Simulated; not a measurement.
# MgAl15N16, PBE: a self-consistent calculation at fixed positions

Program: an electronic-structure code (development build), plane waves with its own PAW datasets. The cell is a crystal's, with a point defect. It was generated, and needn't be a real material.

## Input

Lengths are in Å, energies in eV and positions fractional. Keys for the starting density, mixing and convergence are left out.

```yaml
crystal:
  lattice:
    - [6.31109682, 0.0, 0.0]
    - [-3.15554841, 5.46557017, 0.0]
    - [0.0, 0.0, 10.19242137]
  atoms:
    - { symbol: Mg, position: [0.166666667, 0.833333333, 0.0] }
    - { symbol: Al, position: [0.166666667, 0.833333333, 0.5] }
    - { symbol: Al, position: [0.166666667, 0.333333333, 0.0] }
    - { symbol: Al, position: [0.166666667, 0.333333333, 0.5] }
    - { symbol: Al, position: [0.666666667, 0.833333333, 0.0] }
    - { symbol: Al, position: [0.666666667, 0.833333333, 0.5] }
    - { symbol: Al, position: [0.666666667, 0.333333333, 0.0] }
    - { symbol: Al, position: [0.666666667, 0.333333333, 0.5] }
    - { symbol: Al, position: [0.333333333, 0.666666667, 0.25] }
    - { symbol: Al, position: [0.333333333, 0.666666667, 0.75] }
    - { symbol: Al, position: [0.333333333, 0.166666667, 0.25] }
    - { symbol: Al, position: [0.333333333, 0.166666667, 0.75] }
    - { symbol: Al, position: [0.833333333, 0.666666667, 0.25] }
    - { symbol: Al, position: [0.833333333, 0.666666667, 0.75] }
    - { symbol: Al, position: [0.833333333, 0.166666667, 0.25] }
    - { symbol: Al, position: [0.833333333, 0.166666667, 0.75] }
    - { symbol: "N", position: [0.166666667, 0.833333333, 0.1895], spin: 0.25 }
    - { symbol: "N", position: [0.166666667, 0.833333333, 0.6895] }
    - { symbol: "N", position: [0.166666667, 0.333333333, 0.1895] }
    - { symbol: "N", position: [0.166666667, 0.333333333, 0.6895] }
    - { symbol: "N", position: [0.666666667, 0.833333333, 0.1895] }
    - { symbol: "N", position: [0.666666667, 0.833333333, 0.6895] }
    - { symbol: "N", position: [0.666666667, 0.333333333, 0.1895] }
    - { symbol: "N", position: [0.666666667, 0.333333333, 0.6895] }
    - { symbol: "N", position: [0.333333333, 0.666666667, 0.4395] }
    - { symbol: "N", position: [0.333333333, 0.666666667, 0.9395], spin: 0.25 }
    - { symbol: "N", position: [0.333333333, 0.166666667, 0.4395] }
    - { symbol: "N", position: [0.333333333, 0.166666667, 0.9395], spin: 0.25 }
    - { symbol: "N", position: [0.833333333, 0.666666667, 0.4395] }
    - { symbol: "N", position: [0.833333333, 0.666666667, 0.9395], spin: 0.25 }
    - { symbol: "N", position: [0.833333333, 0.166666667, 0.4395] }
    - { symbol: "N", position: [0.833333333, 0.166666667, 0.9395] }
kpoints:
  mp_grid: { grid: [4, 4, 2], shift: [0.0, 0.0, 0.5] }
magnetization:
  spin_polarized: true
scf:
  occupations: { method: fermi_dirac }
hamiltonian:
  pseudopotentials: { kind: paw }
  xc: pbe
basis:
  ecutwfc: 420
```

## Result

- Free energy: -16170.4842 eV per cell, -505.3276 eV per atom (its zero depends on the PAW datasets)
- Energy extrapolated to zero smearing: -16170.3748 eV per cell
- Valence electrons: 135
- k-points at the start of the run: 5
- Spin: collinear
- Total spin moment of the cell: about 0.3 μB

Electrons near each atom are the smooth valence density's integral over a sphere (radii in Å: Mg 1.40, Al 1.40, N 1.02). The spheres may overlap, only waves up to 11 Å⁻¹ are summed, and the values aren't ionic charges. The spin moments are the program's own, from other spheres that don't overlap.

| Atom | Electrons | Spin moment, μB |
|---|---|---|
| Mg 1 | 10.36 | 0.00 |
| Al 2 | 3.19 | 0.00 |
| Al 3 | 3.19 | 0.00 |
| Al 4 | 3.19 | 0.00 |
| Al 5 | 3.19 | 0.00 |
| Al 6 | 3.19 | 0.00 |
| Al 7 | 3.19 | 0.00 |
| Al 8 | 3.19 | 0.00 |
| Al 9 | 3.20 | 0.00 |
| Al 10 | 3.20 | 0.00 |
| Al 11 | 3.20 | 0.00 |
| Al 12 | 3.20 | 0.00 |
| Al 13 | 3.20 | 0.00 |
| Al 14 | 3.20 | 0.00 |
| Al 15 | 3.19 | 0.00 |
| Al 16 | 3.19 | 0.00 |
| N 17 | 5.07 | 0.03 |
| N 18 | 5.11 | 0.01 |
| N 19 | 5.11 | 0.00 |
| N 20 | 5.11 | 0.00 |
| N 21 | 5.11 | 0.00 |
| N 22 | 5.11 | 0.00 |
| N 23 | 5.11 | 0.00 |
| N 24 | 5.11 | 0.00 |
| N 25 | 5.11 | 0.00 |
| N 26 | 5.06 | 0.06 |
| N 27 | 5.11 | 0.00 |
| N 28 | 5.06 | 0.06 |
| N 29 | 5.11 | 0.00 |
| N 30 | 5.06 | 0.06 |
| N 31 | 5.11 | 0.00 |
| N 32 | 5.11 | 0.00 |

Long-wave Fourier components of the smooth valence density, as its integral over the cell times exp(-iG·r), in electrons:

| h k l | d, Å | Re | Im |
|---|---|---|---|
| 0 0 1 | 10.192 | 7.05 | -0.01 |
| 0 1 0 | 5.466 | 3.49 | 6.08 |
| 1 0 0 | 5.466 | 3.49 | -6.08 |
| 1 -1 0 | 5.466 | -3.49 | -6.08 |
| 0 0 2 | 5.096 | 6.97 | 0.02 |
| 0 1 1 | 4.817 | 3.48 | 6.02 |
| 0 1 -1 | 4.817 | 3.45 | 6.07 |
| 1 0 1 | 4.817 | 3.45 | -6.07 |
| 1 0 -1 | 4.817 | 3.48 | -6.02 |
| 1 -1 1 | 4.817 | -3.48 | -6.02 |
| 1 -1 -1 | 4.817 | -3.45 | -6.07 |
| 0 1 2 | 3.727 | 3.42 | 5.91 |
| 0 1 -2 | 3.727 | 3.41 | 5.94 |
| 1 0 2 | 3.727 | 3.41 | -5.94 |

This state isn't known to be the ground state.
